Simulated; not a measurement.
# F6PdZn, a composed functional: a self-consistent calculation at fixed positions

Program: an electronic-structure code (development build), plane waves with its own PAW datasets. The cell matches entry 1537400 of the Crystallography Open Database, at 0.994 times its volume per atom.

## Input

Lengths are in Å, energies in eV and positions fractional. Keys for the starting density, mixing and convergence are left out.

```yaml
crystal:
  lattice:
    - [2.470113, 4.278356, 0.0]
    - [-2.470113, 4.278356, 0.0]
    - [0.0, -2.852237, 4.55432]
  atoms:
    - { symbol: F, position: [0.244, 0.624, 0.775] }
    - { symbol: F, position: [0.907, 0.244, 0.775] }
    - { symbol: F, position: [0.624, 0.907, 0.775] }
    - { symbol: F, position: [0.756, 0.376, 0.225] }
    - { symbol: F, position: [0.093, 0.756, 0.225] }
    - { symbol: F, position: [0.376, 0.093, 0.225] }
    - { symbol: Pd, position: [0.0, 0.0, 0.0] }
    - { symbol: Zn, position: [0.5, 0.5, 0.5] }
kpoints:
  mp_grid: { grid: [3, 3, 2], shift: [0, 0, 0] }
magnetization:
  spin_polarized: false
scf:
  occupations: { method: fermi_dirac }
hamiltonian:
  pseudopotentials: { kind: paw }
  xc: { exchange: pbe, correlation: pbe, exx: { coeff: 0.051 } }
basis:
  ecutwfc: 420
```

## Result

The hybrid ran on the mesh above. Its free energy and density were then corrected to a 5×5×4 mesh, by adding the change that a PBE run showed between the two meshes.

- Free energy: -15138.3531 eV per cell, -1892.2941 eV per atom (its zero depends on the PAW datasets)
- Valence electrons: 72
- k-points at the start of the run: 10
- Spin: not polarised

Electrons near each atom are the smooth valence density's integral over a sphere (radii in Å: F 0.96, Pd 1.40, Zn 1.40). The spheres may overlap, only waves up to 11 Å⁻¹ are summed, and the values aren't ionic charges.

| Atom | Electrons |
|---|---|
| F 1 | 6.76 |
| F 2 | 6.76 |
| F 3 | 6.76 |
| F 4 | 6.76 |
| F 5 | 6.76 |
| F 6 | 6.76 |
| Pd 7 | 18.88 |
| Zn 8 | 11.29 |

Long-wave Fourier components of the smooth valence density, as its integral over the cell times exp(-iG·r), in electrons:

| h k l | d, Å | Re | Im |
|---|---|---|---|
| 0 0 1 | 4.554 | 10.4 | 0.00 |
| 1 1 -1 | 4.083 | 6.08 | 0.00 |
| 0 1 0 | 4.083 | 6.08 | 0.00 |
| 1 0 0 | 4.083 | 6.08 | 0.00 |
| 1 1 0 | 3.626 | 25.0 | 0.00 |
| 0 1 -1 | 3.626 | 25.0 | 0.00 |
| 1 0 -1 | 3.626 | 25.0 | 0.00 |
| 0 1 1 | 2.669 | 15.7 | 0.00 |
| 1 0 1 | 2.669 | 15.7 | 0.00 |
| 1 1 -2 | 2.669 | 15.7 | 0.00 |
| 1 2 -1 | 2.470 | 3.09 | 0.00 |
| 2 1 -1 | 2.470 | 3.09 | 0.00 |
| 1 -1 0 | 2.470 | 3.09 | 0.00 |
| 0 1 -2 | 2.303 | 0.94 | 0.00 |

This state isn't known to be the ground state.
